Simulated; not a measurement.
# Mg2Ti2O6, PBE +U: a self-consistent calculation at fixed positions

Program: an electronic-structure code (development build), plane waves with its own PAW datasets. The cell matches entry 5910000 of the Crystallography Open Database, at 0.989 times its volume per atom.

## Input

Lengths are in Å, energies in eV and positions fractional. Keys for the starting density, mixing and convergence are left out.

```yaml
crystal:
  lattice:
    - [5.51944919, 0.0, 0.0]
    - [3.19338991, 4.50184807, 0.0]
    - [3.19338991, 1.64999649, 4.18857449]
  atoms:
    - { symbol: Mg, position: [0.358, 0.358, 0.358] }
    - { symbol: Mg, position: [0.642, 0.642, 0.642] }
    - { symbol: Ti, position: [0.142, 0.142, 0.142] }
    - { symbol: Ti, position: [0.858, 0.858, 0.858] }
    - { symbol: O, position: [0.555, 0.945, 0.25] }
    - { symbol: O, position: [0.25, 0.555, 0.945] }
    - { symbol: O, position: [0.945, 0.25, 0.555] }
    - { symbol: O, position: [0.445, 0.055, 0.75] }
    - { symbol: O, position: [0.75, 0.445, 0.055] }
    - { symbol: O, position: [0.055, 0.75, 0.445] }
kpoints:
  mp_grid: { grid: [4, 4, 4], shift: [0.5, 0.5, 0.5] }
magnetization:
  spin_polarized: false
scf:
  occupations: { method: methfessel_paxton, width: 0.035 }
hamiltonian:
  pseudopotentials: { kind: paw }
  xc: pbe
  hubbard:
    projectors: all-electron-ortho-atomic
    sites:
      - { species: Ti, l: d, u_eff: 4.33 }
      - { species: O, l: p, u_eff: 1.77 }
basis:
  ecutwfc: 420
```

## Result

- Free energy: -12254.4498 eV per cell, -1225.4450 eV per atom (its zero depends on the PAW datasets)
- Energy extrapolated to zero smearing: -12254.4498 eV per cell
- Valence electrons: 80
- k-points at the start of the run: 12
- Spin: not polarised

Electrons near each atom are the smooth valence density's integral over a sphere (radii in Å: Mg 1.40, Ti 1.40, O 0.95). The spheres may overlap, only waves up to 11 Å⁻¹ are summed, and the values aren't ionic charges.

| Atom | Electrons |
|---|---|
| Mg 1 | 9.97 |
| Mg 2 | 9.97 |
| Ti 3 | 11.37 |
| Ti 4 | 11.37 |
| O 5 | 5.79 |
| O 6 | 5.79 |
| O 7 | 5.79 |
| O 8 | 5.79 |
| O 9 | 5.79 |
| O 10 | 5.79 |

Eigenvalues of the Hubbard occupation matrices (for one spin):

- Ti 3 3d: 0.14 0.14 0.14 0.29 0.29
- Ti 4 3d: 0.14 0.14 0.14 0.29 0.29
- O 5 2p: 0.84 0.85 0.90
- O 6 2p: 0.84 0.85 0.90
- O 7 2p: 0.84 0.85 0.90
- O 8 2p: 0.84 0.85 0.90
- O 9 2p: 0.84 0.85 0.90
- O 10 2p: 0.84 0.85 0.90

Long-wave Fourier components of the smooth valence density, as its integral over the cell times exp(-iG·r), in electrons:

| h k l | d, Å | Re | Im |
|---|---|---|---|
| 1 1 1 | 4.680 | -1.52 | 0.00 |
| 0 0 1 | 4.189 | 0.77 | 0.00 |
| 0 1 0 | 4.189 | 0.77 | 0.00 |
| 1 0 0 | 4.189 | 0.77 | 0.00 |
| 0 1 1 | 3.721 | -10.0 | 0.00 |
| 1 0 1 | 3.721 | -10.0 | 0.00 |
| 1 1 0 | 3.721 | -10.0 | 0.00 |
| 1 1 2 | 2.741 | -21.6 | 0.00 |
| 2 1 1 | 2.741 | -21.6 | 0.00 |
| 1 2 1 | 2.741 | -21.6 | 0.00 |
| 0 1 -1 | 2.534 | 13.7 | 0.00 |
| 1 0 -1 | 2.534 | 13.7 | 0.00 |
| 1 -1 0 | 2.534 | 13.7 | 0.00 |
| 2 1 2 | 2.365 | 0.29 | 0.00 |

This state isn't known to be the ground state.
